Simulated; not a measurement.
# C6La6B2, PBE: a self-consistent calculation at fixed positions

Program: an electronic-structure code (development build), plane waves with its own PAW datasets. The cell is a known structure type with other elements put in, then strained and with its atoms displaced. It was generated, and needn't be a real material.

## Input

Lengths are in Å, energies in eV and positions fractional. Keys for the starting density, mixing and convergence are left out.

```yaml
crystal:
  lattice:
    - [2.667065, 2.702994, 0.033543]
    - [2.629073, -2.66524, 0.037343]
    - [-0.22314, 0.011886, -16.930886]
  atoms:
    - { symbol: C, position: [0.542811, 0.356932, 0.751719] }
    - { symbol: C, position: [0.362117, 0.558783, 0.250706] }
    - { symbol: La, position: [0.569897, 0.38362, 0.610648] }
    - { symbol: La, position: [0.425166, 0.584416, 0.101321] }
    - { symbol: La, position: [0.444321, 0.537681, 0.393914] }
    - { symbol: La, position: [0.559605, 0.407794, 0.900314] }
    - { symbol: C, position: [0.111035, 0.875301, 0.586605] }
    - { symbol: C, position: [0.877738, 0.095209, 0.086183] }
    - { symbol: C, position: [0.901796, 0.074043, 0.410291] }
    - { symbol: C, position: [0.096543, 0.913343, 0.914016] }
    - { symbol: B, position: [0.99654, 0.032372, 0.498638] }
    - { symbol: B, position: [0.979543, 0.987385, 0.997227] }
    - { symbol: La, position: [0.12829, 0.906458, 0.735827] }
    - { symbol: La, position: [0.947888, 0.087582, 0.248509] }
kpoints:
  mp_grid: { grid: [5, 5, 1], shift: [0.5, 0.0, 0.0] }
magnetization:
  spin_polarized: false
scf:
  occupations: { method: fermi_dirac }
  lower_state_search: "off"
hamiltonian:
  pseudopotentials: { kind: paw }
  xc: pbe
basis:
  ecutwfc: 420
```

## Result

- Free energy: -39317.8181 eV per cell, -2808.4156 eV per atom (its zero depends on the PAW datasets)
- Energy extrapolated to zero smearing: -39317.7269 eV per cell
- Valence electrons: 96
- k-points at the start of the run: 13
- Spin: not polarised

Electrons near each atom are the smooth valence density's integral over a sphere (radii in Å: C 1.06, La 1.40, B 1.15). The spheres may overlap, only waves up to 11 Å⁻¹ are summed, and the values aren't ionic charges.

| Atom | Electrons |
|---|---|
| C 1 | 3.74 |
| C 2 | 3.72 |
| La 3 | 8.44 |
| La 4 | 8.36 |
| La 5 | 8.37 |
| La 6 | 8.33 |
| C 7 | 3.77 |
| C 8 | 3.80 |
| C 9 | 3.87 |
| C 10 | 3.87 |
| B 11 | 3.11 |
| B 12 | 3.31 |
| La 13 | 8.46 |
| La 14 | 8.41 |

Long-wave Fourier components of the smooth valence density, as its integral over the cell times exp(-iG·r), in electrons:

| h k l | d, Å | Re | Im |
|---|---|---|---|
| 0 0 1 | 16.926 | -0.12 | 0.06 |
| 0 0 2 | 8.463 | -4.53 | -1.72 |
| 0 0 3 | 5.642 | 4.29 | 0.13 |
| 0 0 4 | 4.232 | -6.67 | 3.20 |
| 1 0 0 | 3.796 | -3.35 | -3.41 |
| 0 1 0 | 3.743 | -0.98 | -3.37 |
| 1 0 -1 | 3.719 | -1.75 | 2.83 |
| 1 0 1 | 3.690 | 0.58 | -2.05 |
| 0 1 -1 | 3.670 | -0.90 | -0.40 |
| 0 1 1 | 3.639 | 0.38 | 2.29 |
| 1 0 -2 | 3.487 | -0.36 | 4.19 |
| 0 1 -2 | 3.449 | -2.18 | 1.95 |
| 1 0 2 | 3.441 | -1.65 | 3.05 |
| 0 1 2 | 3.398 | 0.46 | -0.29 |

This state isn't known to be the ground state.
